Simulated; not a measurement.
# Cl2F8Rb2, LDA: a self-consistent calculation at fixed positions

Program: an electronic-structure code (development build), plane waves with its own PAW datasets. The cell is a known structure type with other elements put in, then strained and with its atoms displaced. It was generated, and needn't be a real material.

## Input

Lengths are in Å, energies in eV and positions fractional. Keys for the starting density, mixing and convergence are left out.

```yaml
crystal:
  lattice:
    - [0.030698, 6.257, -0.005955]
    - [6.289788, 0.030698, -0.072855]
    - [3.226141, 3.149236, -5.673104]
  atoms:
    - { symbol: Cl, position: [0.518649, 0.969497, 0.989091] }
    - { symbol: Cl, position: [0.013651, 0.495322, 0.965726] }
    - { symbol: F, position: [0.753409, 0.236874, 0.766052] }
    - { symbol: F, position: [0.271847, 0.468454, 0.790773] }
    - { symbol: F, position: [0.462584, 0.983691, 0.746346] }
    - { symbol: F, position: [0.95143, 0.721739, 0.780027] }
    - { symbol: F, position: [0.73071, 0.488027, 0.20501] }
    - { symbol: F, position: [0.203167, 0.741214, 0.237929] }
    - { symbol: F, position: [0.049482, 0.234958, 0.260711] }
    - { symbol: F, position: [0.528457, 0.00927, 0.274753] }
    - { symbol: Rb, position: [0.976248, 0.010805, 0.001311] }
    - { symbol: Rb, position: [0.490751, 0.448265, 0.025227] }
kpoints:
  mp_grid: { grid: [4, 4, 3], shift: [0.5, 0.0, 0.5] }
magnetization:
  spin_polarized: false
scf:
  occupations: { method: fermi_dirac, width: 0.0886 }
  lower_state_search: "off"
hamiltonian:
  pseudopotentials: { kind: paw }
  xc: lda
total_charge: 2
basis:
  ecutwfc: 420
```

## Result

- Free energy: -14770.5303 eV per cell, -1230.8775 eV per atom (its zero depends on the PAW datasets)
- Energy extrapolated to zero smearing: -14770.3781 eV per cell
- Valence electrons: 86
- k-points at the start of the run: 24
- Spin: not polarised

Electrons near each atom are the smooth valence density's integral over a sphere (radii in Å: Cl 1.28, F 0.96, Rb 1.40). The spheres may overlap, only waves up to 11 Å⁻¹ are summed, and the values aren't ionic charges.

| Atom | Electrons |
|---|---|
| Cl 1 | 6.09 |
| Cl 2 | 7.00 |
| F 3 | 6.56 |
| F 4 | 6.67 |
| F 5 | 6.45 |
| F 6 | 6.64 |
| F 7 | 6.54 |
| F 8 | 6.46 |
| F 9 | 6.43 |
| F 10 | 6.42 |
| Rb 11 | 7.47 |
| Rb 12 | 7.51 |

Long-wave Fourier components of the smooth valence density, as its integral over the cell times exp(-iG·r), in electrons:

| h k l | d, Å | Re | Im |
|---|---|---|---|
| 0 0 1 | 5.633 | 28.2 | 0.03 |
| 0 1 1 | 5.546 | -4.83 | -1.25 |
| 1 0 1 | 5.474 | 0.00 | 1.30 |
| 1 0 0 | 5.466 | -0.10 | 0.72 |
| 0 1 0 | 5.437 | 0.06 | -3.40 |
| 1 1 1 | 4.457 | -13.2 | -0.82 |
| 1 -1 0 | 4.414 | -16.1 | -0.03 |
| 1 1 2 | 3.526 | -1.45 | -5.49 |
| 1 -1 -1 | 3.500 | 3.76 | 1.43 |
| 1 1 0 | 3.465 | -0.80 | 3.31 |
| 1 -1 1 | 3.449 | 2.17 | -2.29 |
| 0 1 2 | 3.257 | 0.07 | 2.20 |
| 1 0 2 | 3.222 | 2.89 | 4.30 |
| 1 0 -1 | 3.217 | 2.58 | 1.69 |

This state isn't known to be the ground state.
